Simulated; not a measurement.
# Ni4In2, LDA: a self-consistent calculation at fixed positions

Program: an electronic-structure code (development build), plane waves with its own PAW datasets. The cell is a slab in vacuum. It was generated, and needn't be a real material.

## Input

Lengths are in Å, energies in eV and positions fractional. Keys for the starting density, mixing and convergence are left out.

```yaml
crystal:
  lattice:
    - [4.327475, 0.0, 0.0]
    - [-2.212716, -3.771562, 0.0]
    - [0.0, 0.0, 21.13009715]
  atoms:
    - { symbol: Ni, position: [0.649119, 0.357564, 0.59612672] }
    - { symbol: Ni, position: [0.321208, 0.667016, 0.47197912] }
    - { symbol: Ni, position: [0.030511, 0.010366, 0.4022698] }
    - { symbol: Ni, position: [0.003, 0.022896, 0.53514383] }
    - { symbol: In, position: [0.684958, 0.365019, 0.47238918] }
    - { symbol: In, position: [0.333945, 0.671006, 0.5977302] }
kpoints:
  mp_grid: { grid: [5, 5, 1], shift: [0.5, 0.5, 0.0] }
magnetization:
  spin_polarized: false
scf:
  occupations: { method: fermi_dirac, width: 0.0153 }
  lower_state_search: "off"
hamiltonian:
  pseudopotentials: { kind: paw }
  xc: lda
efield:
  axis: 3
  dipole_correction: true
basis:
  ecutwfc: 420
```

## Result

- Free energy: -34003.0826 eV per cell, -5667.1804 eV per atom (its zero depends on the PAW datasets)
- Energy extrapolated to zero smearing: -34003.0808 eV per cell
- Valence electrons: 98
- k-points at the start of the run: 13
- Spin: not polarised

Electrons near each atom are the smooth valence density's integral over a sphere (radii in Å: Ni 1.38, In 1.40). The spheres may overlap, only waves up to 11 Å⁻¹ are summed, and the values aren't ionic charges.

| Atom | Electrons |
|---|---|
| Ni 1 | 17.57 |
| Ni 2 | 17.60 |
| Ni 3 | 17.07 |
| Ni 4 | 17.35 |
| In 5 | 11.66 |
| In 6 | 11.63 |

Long-wave Fourier components of the smooth valence density, as the integral over the cell of the density times exp(-iG·r), in electrons:

| h k l | d, Å | Re | Im |
|---|---|---|---|
| 0 0 1 | 21.130 | -87.5 | 5.82 |
| 0 0 2 | 10.565 | 60.2 | -8.75 |
| 0 0 3 | 7.043 | -26.5 | 7.40 |
| 0 0 4 | 5.282 | -2.03 | -2.43 |
| 0 0 5 | 4.226 | 17.4 | -4.04 |
| 1 -1 0 | 3.775 | 8.83 | -2.61 |
| 0 1 0 | 3.772 | 2.64 | -0.65 |
| 1 0 0 | 3.732 | 6.19 | -4.08 |
| 1 -1 1 | 3.716 | -4.41 | -6.64 |
| 1 -1 -1 | 3.716 | -10.6 | 9.06 |
| 0 1 1 | 3.713 | 0.89 | -10.7 |
| 0 1 -1 | 3.713 | -5.38 | 10.5 |
| 1 0 1 | 3.676 | -10.6 | -6.66 |
| 1 0 -1 | 3.676 | -0.80 | 15.0 |

This state isn't known to be the ground state. Spin polarisation was switched off, and a magnetic state may lie much lower.
